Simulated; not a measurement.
# NbS, r2SCAN with spin-orbit coupling: a self-consistent calculation at fixed positions

Program: an electronic-structure code (development build), plane waves with its own PAW datasets. The cell is a known structure type with other elements put in, then strained and with its atoms displaced. It was generated, and needn't be a real material.

## Input

Lengths are in Å, energies in eV and positions fractional. Keys for the starting density, mixing and convergence are left out.

```yaml
crystal:
  lattice:
    - [4.865305, 0.007348, 0.005049]
    - [0.011488, 7.455388, 0.004329]
    - [0.00469, 0.002572, 4.364944]
  atoms:
    - { symbol: Nb, position: [0.967716, 0.99153, 0.015993], spin: 1, spin_axis: [0.00107, 0.00059, 1.0] }
    - { symbol: S, position: [0.541357, 0.011525, 0.993011] }
kpoints:
  mp_grid: { grid: [4, 3, 4], shift: [0.0, 0.5, 0.5] }
magnetization:
  noncollinear: true
  spin_orbit: true
scf:
  occupations: { method: fermi_dirac }
hamiltonian:
  pseudopotentials: { kind: paw_fr }
  xc: r2scan
basis:
  ecutwfc: 500
```

## Result

- Free energy: -5461.1162 eV per cell, -2730.5581 eV per atom (its zero depends on the PAW datasets)
- Energy extrapolated to zero smearing: -5461.0990 eV per cell
- Valence electrons: 19
- k-points at the start of the run: 48
- Spin: spinor wavefunctions
- Total spin moment of the cell: about (0.0, 0.0, 3.0) μB

Electrons near each atom are the smooth valence density's integral over a sphere (radii in Å: Nb 1.40, S 1.32). The spheres may overlap, only waves up to 11 Å⁻¹ are summed, and the values aren't ionic charges. The spin moments are the program's own, under a smooth weight round each atom that overlaps its neighbours', so an atom can show some of a neighbour's spin and they needn't add up to the total.

| Atom | Electrons | Spin moment (x, y, z), μB |
|---|---|---|
| Nb 1 | 11.33 | 0.00, 0.00, 1.61 |
| S 2 | 5.56 | 0.00, 0.00, -0.06 |

Long-wave Fourier components of the smooth valence density, as the integral over the cell of the density times exp(-iG·r), in electrons:

| h k l | d, Å | Re | Im |
|---|---|---|---|
| 0 1 0 | 7.455 | 16.6 | 0.20 |
| 1 0 0 | 4.865 | 5.13 | 3.35 |
| 0 0 1 | 4.365 | 13.2 | -0.71 |
| 1 1 0 | 4.080 | 4.76 | 3.66 |
| 1 -1 0 | 4.069 | 4.85 | 2.23 |
| 0 1 1 | 3.769 | 11.9 | -0.49 |
| 0 1 -1 | 3.765 | 11.8 | 0.83 |
| 0 2 0 | 3.728 | 11.7 | 0.36 |
| 1 0 1 | 3.252 | 4.44 | 1.58 |
| 1 0 -1 | 3.246 | 4.15 | 3.22 |
| 1 1 1 | 2.984 | 4.21 | 1.92 |
| 1 -1 1 | 2.978 | 4.23 | 0.86 |
| 1 1 -1 | 2.977 | 3.90 | 3.39 |
| 1 -1 -1 | 2.975 | 4.02 | 2.38 |

This state isn't known to be the ground state.
